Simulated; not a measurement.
# AgO2Fe, B3LYP: a self-consistent calculation at fixed positions

Program: an electronic-structure code (development build), plane waves with its own PAW datasets. The cell is strained, with displaced atoms. It was generated, and needn't be a real material.

## Input

Lengths are in Å, energies in eV and positions fractional. Keys for the starting density, mixing and convergence are left out.

```yaml
crystal:
  lattice:
    - [3.01156, -0.036865, 0.071289]
    - [-1.537706, 2.743002, -0.050472]
    - [-1.371065, 0.891709, 6.418409]
  atoms:
    - { symbol: Ag, position: [0.003912, 0.96645, 0.002237] }
    - { symbol: O, position: [0.106361, 0.911504, 0.32905] }
    - { symbol: O, position: [0.887305, 0.107047, 0.663619] }
    - { symbol: Fe, position: [0.501655, 0.497679, 0.495645], spin: 4.0 }
kpoints:
  mp_grid: { grid: [7, 7, 3], shift: [0, 0, 0] }
magnetization:
  spin_polarized: true
scf:
  occupations: { method: fermi_dirac, width: 0.0209 }
hamiltonian:
  pseudopotentials: { kind: paw }
  xc: b3lyp
basis:
  ecutwfc: 420
```

## Result

- Free energy: -13228.1924 eV per cell, -3307.0481 eV per atom (its zero depends on the PAW datasets)
- Energy extrapolated to zero smearing: -13228.1924 eV per cell
- Valence electrons: 47
- k-points at the start of the run: 74
- Spin: collinear
- Total spin moment of the cell: about 5.0 μB

Electrons near each atom are the smooth valence density's integral over a sphere (radii in Å: Ag 1.40, O 0.95, Fe 1.40). The spheres may overlap, only waves up to 11 Å⁻¹ are summed, and the values aren't ionic charges. The spin moments are the program's own, from other spheres that don't overlap.

| Atom | Electrons | Spin moment, μB |
|---|---|---|
| Ag 1 | 18.03 | 0.02 |
| O 2 | 5.71 | 0.32 |
| O 3 | 5.69 | 0.33 |
| Fe 4 | 15.46 | 3.97 |

Long-wave Fourier components of the smooth valence density, as its integral over the cell times exp(-iG·r), in electrons:

| h k l | d, Å | Re | Im |
|---|---|---|---|
| 0 0 1 | 6.454 | -2.96 | -0.76 |
| 0 0 2 | 3.227 | 20.1 | 0.03 |
| 0 1 0 | 2.701 | 7.74 | 1.88 |
| 1 -1 -1 | 2.619 | 6.52 | -1.62 |
| 0 1 1 | 2.615 | 22.1 | 2.61 |
| 1 0 0 | 2.596 | 7.26 | -0.05 |
| 1 -1 0 | 2.596 | 23.3 | -2.70 |
| 1 0 -1 | 2.496 | 22.1 | -0.49 |
| 0 1 -1 | 2.384 | 13.0 | 2.75 |
| 1 0 1 | 2.330 | 12.8 | -0.53 |
| 1 -1 -2 | 2.288 | 12.2 | -3.02 |
| 1 -1 1 | 2.241 | -6.55 | -3.11 |
| 0 1 2 | 2.217 | -5.97 | 1.19 |
| 0 0 3 | 2.151 | 7.18 | -0.67 |

This state isn't known to be the ground state. A hybrid can settle in a wrong state on a partly filled d or f shell, so these values are doubtful.
